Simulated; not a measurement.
# Cs2Ir4S6, r2SCAN: a self-consistent calculation at fixed positions

Program: an electronic-structure code (development build), plane waves with its own PAW datasets. The cell is a known structure type with other elements put in, at an estimated volume. It was generated, and needn't be a real material.

## Input

Lengths are in Å, energies in eV and positions fractional. Keys for the starting density, mixing and convergence are left out.

```yaml
crystal:
  lattice:
    - [4.805849, 5.847513, 0.0]
    - [4.805849, -5.847513, 0.0]
    - [0.0, 0.0, -5.535211]
  atoms:
    - { symbol: Cs, position: [0.6684, 0.3316, 0.75] }
    - { symbol: Cs, position: [0.3316, 0.6684, 0.25] }
    - { symbol: Ir, position: [0.8582, 0.8582, 0.0] }
    - { symbol: Ir, position: [0.1418, 0.1418, 0.5] }
    - { symbol: Ir, position: [0.1418, 0.1418, 0.0] }
    - { symbol: Ir, position: [0.8582, 0.8582, 0.5] }
    - { symbol: S, position: [0.1155, 0.8845, 0.75] }
    - { symbol: S, position: [0.8845, 0.1155, 0.25] }
    - { symbol: S, position: [0.6234, 0.837, 0.75] }
    - { symbol: S, position: [0.3766, 0.163, 0.25] }
    - { symbol: S, position: [0.837, 0.6234, 0.25] }
    - { symbol: S, position: [0.163, 0.3766, 0.75] }
kpoints:
  mp_grid: { grid: [3, 3, 3], shift: [0.0, 0.0, 0.5] }
magnetization:
  spin_polarized: false
scf:
  occupations: { method: fermi_dirac }
  lower_state_search: "off"
hamiltonian:
  pseudopotentials: { kind: paw }
  xc: r2scan
basis:
  ecutwfc: 500
```

## Result

- Free energy: -64606.4957 eV per cell, -5383.8746 eV per atom (its zero depends on the PAW datasets)
- Energy extrapolated to zero smearing: -64606.3508 eV per cell
- Valence electrons: 122
- k-points at the start of the run: 8
- Spin: not polarised

Electrons near each atom are the smooth valence density's integral over a sphere (radii in Å: Cs 1.40, Ir 1.40, S 1.32). The spheres may overlap, only waves up to 11 Å⁻¹ are summed, and the values aren't ionic charges.

| Atom | Electrons |
|---|---|
| Cs 1 | 6.68 |
| Cs 2 | 6.68 |
| Ir 3 | 16.35 |
| Ir 4 | 16.35 |
| Ir 5 | 16.35 |
| Ir 6 | 16.35 |
| S 7 | 5.62 |
| S 8 | 5.62 |
| S 9 | 5.58 |
| S 10 | 5.58 |
| S 11 | 5.58 |
| S 12 | 5.58 |

Long-wave Fourier components of the smooth valence density, as its integral over the cell times exp(-iG·r), in electrons:

| h k l | d, Å | Re | Im |
|---|---|---|---|
| 0 1 0 | 7.426 | 37.3 | 0.00 |
| 1 0 0 | 7.426 | 37.3 | 0.00 |
| 1 -1 0 | 5.848 | 57.0 | 0.00 |
| 1 1 0 | 4.806 | -8.68 | 0.00 |
| 0 1 1 | 4.438 | 2.41 | 0.00 |
| 0 1 -1 | 4.438 | -2.41 | 0.00 |
| 1 0 1 | 4.438 | -2.41 | 0.00 |
| 1 0 -1 | 4.438 | 2.41 | 0.00 |
| 1 -1 1 | 4.020 | 0.47 | 0.00 |
| 1 -1 -1 | 4.020 | -0.47 | 0.00 |
| 0 2 0 | 3.713 | -16.5 | 0.00 |
| 2 0 0 | 3.713 | -16.5 | 0.00 |
| 1 -2 0 | 3.612 | 34.0 | 0.00 |
| 2 -1 0 | 3.612 | 34.0 | 0.00 |

This state isn't known to be the ground state.
